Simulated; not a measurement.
# Pb4I4F4, PBE: a self-consistent calculation at fixed positions

Program: an electronic-structure code (development build), plane waves with its own PAW datasets. The cell is a slab in vacuum. It was generated, and needn't be a real material.

## Input

Lengths are in Å, energies in eV and positions fractional. Keys for the starting density, mixing and convergence are left out.

```yaml
crystal:
  lattice:
    - [4.265629, 0.0, 0.0]
    - [0.082118, 8.994624, 0.0]
    - [0.0, 0.0, 21.224328]
  atoms:
    - { symbol: Pb, position: [0.740114, 0.145639, 0.145244] }
    - { symbol: Pb, position: [0.716719, 0.131317, 0.340056] }
    - { symbol: Pb, position: [0.232955, 0.820084, 0.046858] }
    - { symbol: Pb, position: [0.221401, 0.83452, 0.239591] }
    - { symbol: I, position: [0.751005, 0.654632, 0.140248] }
    - { symbol: I, position: [0.710306, 0.627862, 0.336236] }
    - { symbol: I, position: [0.231421, 0.320286, 0.049595] }
    - { symbol: I, position: [0.234697, 0.331834, 0.248792] }
    - { symbol: F, position: [0.232336, 0.001678, 0.142179] }
    - { symbol: F, position: [0.242945, 0.964594, 0.342559] }
    - { symbol: F, position: [0.740531, 0.995671, 0.044385] }
    - { symbol: F, position: [0.707883, 0.986801, 0.246488] }
kpoints:
  mp_grid: { grid: [4, 2, 1], shift: [0.5, 0.0, 0.0] }
magnetization:
  spin_polarized: false
scf:
  occupations: { method: fermi_dirac }
  lower_state_search: "off"
hamiltonian:
  pseudopotentials: { kind: paw }
  xc: pbe
basis:
  ecutwfc: 420
```

## Result

- Free energy: -80915.3528 eV per cell, -6742.9461 eV per atom (its zero depends on the PAW datasets)
- Energy extrapolated to zero smearing: -80915.3516 eV per cell
- Valence electrons: 152
- k-points at the start of the run: 4
- Spin: not polarised

Electrons near each atom are the smooth valence density's integral over a sphere (radii in Å: Pb 1.40, I 1.40, F 0.96). The spheres may overlap, only waves up to 11 Å⁻¹ are summed, and the values aren't ionic charges.

| Atom | Electrons |
|---|---|
| Pb 1 | 11.77 |
| Pb 2 | 11.71 |
| Pb 3 | 11.69 |
| Pb 4 | 11.76 |
| I 5 | 15.06 |
| I 6 | 15.06 |
| I 7 | 15.07 |
| I 8 | 15.05 |
| F 9 | 6.67 |
| F 10 | 6.63 |
| F 11 | 6.62 |
| F 12 | 6.68 |

Long-wave Fourier components of the smooth valence density, as the integral over the cell of the density times exp(-iG·r), in electrons:

| h k l | d, Å | Re | Im |
|---|---|---|---|
| 0 0 1 | 21.224 | 40.7 | -110 |
| 0 0 2 | 10.612 | -29.9 | -25.4 |
| 0 1 0 | 8.995 | 20.6 | 1.52 |
| 0 1 1 | 8.282 | 8.64 | -16.6 |
| 0 1 -1 | 8.282 | 4.50 | 12.5 |
| 0 0 3 | 7.075 | 21.6 | -11.5 |
| 0 1 2 | 6.862 | -4.34 | -6.58 |
| 0 1 -2 | 6.862 | -2.32 | 3.17 |
| 0 1 3 | 5.561 | 3.25 | -3.29 |
| 0 1 -3 | 5.561 | -0.98 | 0.32 |
| 0 0 4 | 5.306 | -5.27 | -37.3 |
| 0 1 4 | 4.570 | -1.97 | -9.47 |
| 0 1 -4 | 4.570 | 1.40 | -5.92 |
| 0 2 0 | 4.497 | -10.6 | -3.20 |

This state isn't known to be the ground state.
